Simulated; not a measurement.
# Ag, PBE: a self-consistent calculation at fixed positions

Program: an electronic-structure code (development build), plane waves with its own PAW datasets. The system is an isolated atom, molecule or cluster in a periodic box.

## Input

Lengths are in Å, energies in eV and positions fractional. Keys for the starting density, mixing and convergence are left out.

```yaml
crystal:
  lattice:
    - [7.179455, 0.0, 0.0]
    - [0.0, 5.810266, 0.0]
    - [0.0, 0.0, 8.583609]
  atoms:
    - { symbol: Ag, position: [0.135542, 0.258084, 0.302777] }
kpoints:
  mp_grid: { grid: [1, 1, 1], shift: [0.0, 0.0, 0.0] }
magnetization:
  spin_polarized: false
scf:
  occupations: { method: fermi_dirac }
  lower_state_search: "off"
hamiltonian:
  pseudopotentials: { kind: paw }
  xc: pbe
basis:
  ecutwfc: 420
```

## Result

- Free energy: -7588.1584 eV per cell, -7588.1584 eV per atom (its zero depends on the PAW datasets)
- Energy extrapolated to zero smearing: -7588.0891 eV per cell
- Valence electrons: 19
- k-points at the start of the run: 1
- Spin: not polarised

Electrons near each atom are the smooth valence density's integral over a sphere (radii in Å: Ag 1.40). The spheres may overlap, only waves up to 11 Å⁻¹ are summed, and the values aren't ionic charges.

| Atom | Electrons |
|---|---|
| Ag 1 | 17.77 |

Long-wave Fourier components of the smooth valence density, as its integral over the cell times exp(-iG·r), in electrons:

| h k l | d, Å | Re | Im |
|---|---|---|---|
| 0 0 1 | 8.584 | -5.84 | -17.0 |
| 1 0 0 | 7.179 | 11.5 | -13.2 |
| 0 1 0 | 5.810 | -0.85 | -16.7 |
| 1 0 1 | 5.507 | -15.4 | -6.27 |
| 1 0 -1 | 5.507 | 8.25 | 14.4 |
| 0 1 1 | 4.812 | -14.8 | 5.95 |
| 0 1 -1 | 4.812 | 15.3 | 4.42 |
| 1 1 0 | 4.516 | -12.2 | -9.67 |
| 1 -1 0 | 4.516 | 11.2 | 10.9 |
| 0 0 2 | 4.292 | -12.1 | 9.46 |
| 1 1 1 | 3.997 | -4.92 | 14.0 |
| 1 1 -1 | 3.997 | 12.5 | -8.04 |
| 1 -1 1 | 3.997 | 6.32 | -13.5 |
| 1 -1 -1 | 3.997 | -13.3 | 6.73 |

This state isn't known to be the ground state.
